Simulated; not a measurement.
# Ti2O4, PBE with spin-orbit coupling: a self-consistent calculation at fixed positions

Program: an electronic-structure code (development build), plane waves with its own PAW datasets. The cell is strained, with displaced atoms. It was generated, and needn't be a real material.

## Input

Lengths are in Å, energies in eV and positions fractional. Keys for the starting density, mixing and convergence are left out.

```yaml
crystal:
  lattice:
    - [-1.81297306, 1.92329502, 4.78496445]
    - [1.96390545, -1.91271567, 4.84075146]
    - [1.81183707, 1.91157969, -4.78075941]
  atoms:
    - { symbol: Ti, position: [0.98168042, 0.02491178, 0.01797487], spin: 1, spin_axis: [0.33194, 0.35022, -0.87588] }
    - { symbol: Ti, position: [0.77913094, 0.23292408, 0.49673133], spin: 1, spin_axis: [0.33194, 0.35022, -0.87588] }
    - { symbol: O, position: [0.19249212, 0.18546529, 0.0219786] }
    - { symbol: O, position: [0.91691413, 0.41892405, 0.48482616] }
    - { symbol: O, position: [0.58154564, 0.06763594, 0.51981983] }
    - { symbol: O, position: [0.81531096, 0.861615, 0.02736547] }
kpoints:
  mp_grid: { grid: [5, 5, 7], shift: [0.5, 0.5, 0.5] }
magnetization:
  noncollinear: true
  spin_orbit: true
scf:
  occupations: { method: fermi_dirac }
hamiltonian:
  pseudopotentials: { kind: paw_fr }
  xc: pbe
basis:
  ecutwfc: 420
```

## Result

- Free energy: -7272.8793 eV per cell, -1212.1465 eV per atom (its zero depends on the PAW datasets)
- Energy extrapolated to zero smearing: -7272.8792 eV per cell
- Valence electrons: 48
- k-points at the start of the run: 175
- Spin: spinor wavefunctions, with every site's spin moment under 0.01 μB

Electrons near each atom are the smooth valence density's integral over a sphere (radii in Å: Ti 1.40, O 0.95). The spheres may overlap, only waves up to 11 Å⁻¹ are summed, and the values aren't ionic charges.

| Atom | Electrons |
|---|---|
| Ti 1 | 13.16 |
| Ti 2 | 13.05 |
| O 3 | 5.80 |
| O 4 | 6.00 |
| O 5 | 5.79 |
| O 6 | 6.03 |

Long-wave Fourier components of the smooth valence density, as its integral over the cell times exp(-iG·r), in electrons:

| h k l | d, Å | Re | Im |
|---|---|---|---|
| 1 1 -1 | 4.811 | 0.43 | 2.05 |
| 1 0 0 | 3.565 | 13.2 | 13.7 |
| 0 1 -1 | 3.560 | 12.2 | 11.1 |
| 0 1 0 | 3.552 | 14.2 | -14.5 |
| 1 0 -1 | 3.477 | 9.71 | -9.41 |
| 1 -1 0 | 2.691 | -0.13 | 5.06 |
| 0 0 1 | 2.689 | -0.09 | -2.08 |
| 1 2 -1 | 2.483 | -0.90 | -0.72 |
| 2 1 -1 | 2.463 | -3.79 | 3.31 |
| 1 2 -2 | 2.458 | -2.69 | 1.52 |
| 2 1 -2 | 2.407 | 0.72 | -0.72 |
| 2 2 -2 | 2.405 | 8.19 | -0.38 |
| 1 1 0 | 2.372 | 3.29 | -0.12 |
| 0 2 -1 | 2.370 | 3.05 | -0.05 |

This state isn't known to be the ground state.
